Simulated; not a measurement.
# Cl4Cu2Cd, r2SCAN: a self-consistent calculation at fixed positions

Program: an electronic-structure code (development build), plane waves with its own PAW datasets. The cell is a known structure type with other elements put in, at an estimated volume. It was generated, and needn't be a real material.

## Input

Lengths are in Å, energies in eV and positions fractional. Keys for the starting density, mixing and convergence are left out.

```yaml
crystal:
  lattice:
    - [0.0, 5.39682585, 0.0]
    - [5.39682585, 0.0, 0.0]
    - [2.69841292, 2.69841292, -5.4229587]
  atoms:
    - { symbol: Cl, position: [0.4, 0.4, 0.74] }
    - { symbol: Cl, position: [0.6, 0.14, 0.26] }
    - { symbol: Cl, position: [0.86, 0.86, 0.74] }
    - { symbol: Cl, position: [0.14, 0.6, 0.26] }
    - { symbol: Cu, position: [0.75, 0.25, 0.5] }
    - { symbol: Cu, position: [0.25, 0.75, 0.5] }
    - { symbol: Cd, position: [0.0, 0.0, 0.0] }
kpoints:
  mp_grid: { grid: [4, 4, 4], shift: [0.0, 0.0, 0.0] }
magnetization:
  spin_polarized: false
scf:
  occupations: { method: cold, width: 0.0766 }
  lower_state_search: "off"
hamiltonian:
  pseudopotentials: { kind: paw }
  xc: r2scan
basis:
  ecutwfc: 500
```

## Result

- Free energy: -25870.7940 eV per cell, -3695.8277 eV per atom (its zero depends on the PAW datasets)
- Energy extrapolated to zero smearing: -25870.7940 eV per cell
- Valence electrons: 86
- k-points at the start of the run: 13
- Spin: not polarised

Electrons near each atom are the smooth valence density's integral over a sphere (radii in Å: Cl 1.28, Cu 1.40, Cd 1.40). The spheres may overlap, only waves up to 11 Å⁻¹ are summed, and the values aren't ionic charges.

| Atom | Electrons |
|---|---|
| Cl 1 | 6.30 |
| Cl 2 | 6.30 |
| Cl 3 | 6.30 |
| Cl 4 | 6.30 |
| Cu 5 | 18.61 |
| Cu 6 | 18.61 |
| Cd 7 | 18.66 |

Long-wave Fourier components of the smooth valence density, as its integral over the cell times exp(-iG·r), in electrons:

| h k l | d, Å | Re | Im |
|---|---|---|---|
| 0 0 1 | 5.423 | -18.7 | 0.00 |
| 0 1 0 | 4.832 | 14.8 | 0.00 |
| 0 1 1 | 4.832 | 14.8 | 0.00 |
| 1 0 0 | 4.832 | 14.8 | 0.00 |
| 1 0 1 | 4.832 | 14.8 | 0.00 |
| 1 -1 0 | 3.816 | -16.3 | 0.00 |
| 1 1 1 | 3.816 | -16.3 | 0.00 |
| 1 1 0 | 3.121 | 43.5 | 14.5 |
| 1 1 2 | 3.121 | 43.5 | -14.5 |
| 1 -1 1 | 3.121 | 43.5 | 14.5 |
| 1 -1 -1 | 3.121 | 43.5 | -14.5 |
| 0 1 2 | 3.004 | 14.7 | 0.00 |
| 0 1 -1 | 3.004 | 14.7 | 0.00 |
| 1 0 2 | 3.004 | 14.7 | 0.00 |

This state isn't known to be the ground state.
